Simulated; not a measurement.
# Mg8F15, r2SCAN: a self-consistent calculation at fixed positions

Program: an electronic-structure code (development build), plane waves with its own PAW datasets. The cell is a crystal's, with a point defect. It was generated, and needn't be a real material.

## Input

Lengths are in Å, energies in eV and positions fractional. Keys for the starting density, mixing and convergence are left out.

```yaml
crystal:
  lattice:
    - [4.64189555, 4.64189555, 0.0]
    - [-4.64189555, 4.64189555, 0.0]
    - [0.0, 0.0, 6.12730213]
  atoms:
    - { symbol: Mg, position: [0.0, 0.000205842, 0.000262553], spin: 0.3333 }
    - { symbol: Mg, position: [0.0, 0.000205842, 0.499737447], spin: 0.3333 }
    - { symbol: Mg, position: [0.5, 0.5, 0.0] }
    - { symbol: Mg, position: [0.5, 0.5, 0.5] }
    - { symbol: Mg, position: [0.5, 0.0, 0.25] }
    - { symbol: Mg, position: [0.5, 0.0, 0.75] }
    - { symbol: Mg, position: [0.0, 0.5, 0.25] }
    - { symbol: Mg, position: [0.0, 0.499679959, 0.75], spin: 0.3333 }
    - { symbol: F, position: [0.304, 0.0, 0.0] }
    - { symbol: F, position: [0.304, 0.0, 0.5] }
    - { symbol: F, position: [0.804, 0.5, 0.0] }
    - { symbol: F, position: [0.804, 0.5, 0.5] }
    - { symbol: F, position: [0.696, 0.0, 0.0] }
    - { symbol: F, position: [0.696, 0.0, 0.5] }
    - { symbol: F, position: [0.196, 0.5, 0.0] }
    - { symbol: F, position: [0.196, 0.5, 0.5] }
    - { symbol: F, position: [0.5, 0.696, 0.25] }
    - { symbol: F, position: [0.5, 0.696, 0.75] }
    - { symbol: F, position: [0.0, 0.196, 0.25] }
    - { symbol: F, position: [0.0, 0.196, 0.75] }
    - { symbol: F, position: [0.5, 0.304, 0.25] }
    - { symbol: F, position: [0.5, 0.304, 0.75] }
    - { symbol: F, position: [0.0, 0.804, 0.25] }
kpoints:
  mp_grid: { grid: [3, 3, 3], shift: [0.0, 0.0, 0.0] }
magnetization:
  spin_polarized: true
scf:
  occupations: { method: fermi_dirac, width: 0.0118 }
hamiltonian:
  pseudopotentials: { kind: paw }
  xc: r2scan
basis:
  ecutwfc: 500
```

## Result

- Free energy: -27598.8176 eV per cell, -1199.9486 eV per atom (its zero depends on the PAW datasets)
- Energy extrapolated to zero smearing: -27598.8176 eV per cell
- Valence electrons: 185
- k-points at the start of the run: 8
- Spin: collinear
- Total spin moment of the cell: about -1.0 μB

Electrons near each atom are the smooth valence density's integral over a sphere (radii in Å: Mg 1.40, F 0.96). The spheres may overlap, only waves up to 11 Å⁻¹ are summed, and the values aren't ionic charges. The spin moments are the program's own, from other spheres that don't overlap.

| Atom | Electrons | Spin moment, μB |
|---|---|---|
| Mg 1 | 9.62 | -0.02 |
| Mg 2 | 9.62 | -0.02 |
| Mg 3 | 9.80 | 0.00 |
| Mg 4 | 9.80 | 0.00 |
| Mg 5 | 9.80 | 0.00 |
| Mg 6 | 9.80 | 0.00 |
| Mg 7 | 9.80 | 0.00 |
| Mg 8 | 9.60 | -0.02 |
| F 9 | 6.80 | -0.01 |
| F 10 | 6.80 | -0.01 |
| F 11 | 6.80 | -0.01 |
| F 12 | 6.80 | -0.01 |
| F 13 | 6.80 | -0.01 |
| F 14 | 6.80 | -0.01 |
| F 15 | 6.80 | -0.01 |
| F 16 | 6.80 | -0.01 |
| F 17 | 6.80 | 0.00 |
| F 18 | 6.80 | -0.01 |
| F 19 | 6.80 | 0.00 |
| F 20 | 6.80 | -0.02 |
| F 21 | 6.80 | 0.00 |
| F 22 | 6.80 | 0.00 |
| F 23 | 6.80 | -0.01 |

Long-wave Fourier components of the smooth valence density, as its integral over the cell times exp(-iG·r), in electrons:

| h k l | d, Å | Re | Im |
|---|---|---|---|
| 0 1 0 | 6.565 | -2.21 | -6.29 |
| 1 0 0 | 6.565 | -6.66 | 0.00 |
| 0 0 1 | 6.127 | 0.00 | -6.63 |
| 1 1 0 | 4.642 | -2.10 | -5.98 |
| 1 -1 0 | 4.642 | -2.10 | 5.98 |
| 0 1 1 | 4.479 | 5.91 | -2.10 |
| 0 1 -1 | 4.479 | -5.91 | 2.10 |
| 1 0 1 | 4.479 | 0.00 | -6.30 |
| 1 0 -1 | 4.479 | 0.00 | 6.30 |
| 1 1 1 | 3.700 | 5.62 | -2.00 |
| 1 1 -1 | 3.700 | -5.62 | 2.00 |
| 1 -1 1 | 3.700 | -5.62 | -2.00 |
| 1 -1 -1 | 3.700 | 5.62 | 2.00 |
| 0 2 0 | 3.282 | 73.1 | -3.57 |

This state isn't known to be the ground state.
